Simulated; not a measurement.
# Si2H2Sc2Au2, PBE: a self-consistent calculation at fixed positions

Program: an electronic-structure code (development build), plane waves with its own PAW datasets. The cell is a stack of two films. It was generated, and needn't be a real material.

## Input

Lengths are in Å, energies in eV and positions fractional. Keys for the starting density, mixing and convergence are left out.

```yaml
crystal:
  lattice:
    - [3.687616, -0.047973, 0.074847]
    - [-1.025358, 3.458503, 0.018698]
    - [0.257347, 0.142924, 12.398244]
  atoms:
    - { symbol: Si, position: [0.427417, 0.150338, 0.258977] }
    - { symbol: Si, position: [0.814164, 0.832802, 0.19352] }
    - { symbol: H, position: [0.42951, 0.162423, 0.379557] }
    - { symbol: H, position: [0.781665, 0.83028, 0.082692] }
    - { symbol: Sc, position: [0.416616, 0.914935, 0.672699] }
    - { symbol: Sc, position: [0.396059, 0.911603, 0.928233] }
    - { symbol: Au, position: [0.908458, 0.442596, 0.541364] }
    - { symbol: Au, position: [0.888594, 0.429459, 0.805973] }
kpoints:
  mp_grid: { grid: [5, 5, 2], shift: [0.5, 0.0, 0.5] }
magnetization:
  spin_polarized: false
scf:
  occupations: { method: fermi_dirac }
  lower_state_search: "off"
hamiltonian:
  pseudopotentials: { kind: paw }
  xc: pbe
basis:
  ecutwfc: 420
```

## Result

- Free energy: -31873.2176 eV per cell, -3984.1522 eV per atom (its zero depends on the PAW datasets)
- Energy extrapolated to zero smearing: -31873.1321 eV per cell
- Valence electrons: 70
- k-points at the start of the run: 25
- Spin: not polarised

Electrons near each atom are the smooth valence density's integral over a sphere (radii in Å: Si 1.40, H 0.66, Sc 1.40, Au 1.40). The spheres may overlap, only waves up to 11 Å⁻¹ are summed, and the values aren't ionic charges.

| Atom | Electrons |
|---|---|
| Si 1 | 3.65 |
| Si 2 | 3.78 |
| H 3 | 0.69 |
| H 4 | 0.78 |
| Sc 5 | 9.52 |
| Sc 6 | 9.46 |
| Au 7 | 17.76 |
| Au 8 | 17.96 |

Long-wave Fourier components of the smooth valence density, as its integral over the cell times exp(-iG·r), in electrons:

| h k l | d, Å | Re | Im |
|---|---|---|---|
| 0 0 1 | 12.388 | -5.71 | 27.6 |
| 0 0 2 | 6.194 | -2.53 | 0.73 |
| 0 0 3 | 4.129 | -14.7 | 11.6 |
| 1 0 0 | 3.519 | 8.14 | 9.19 |
| 0 1 0 | 3.444 | -9.80 | -2.93 |
| 1 0 1 | 3.427 | -12.3 | 0.93 |
| 1 0 -1 | 3.345 | -4.34 | -10.2 |
| 0 1 1 | 3.339 | 11.8 | -2.62 |
| 0 1 -1 | 3.298 | 8.59 | 13.5 |
| 1 0 2 | 3.122 | 3.01 | -0.51 |
| 0 0 4 | 3.097 | 4.38 | -9.53 |
| 0 1 2 | 3.041 | 0.80 | -0.93 |
| 1 0 -2 | 3.001 | 2.10 | -1.02 |
| 0 1 -2 | 2.981 | -5.11 | 2.61 |

This state isn't known to be the ground state.
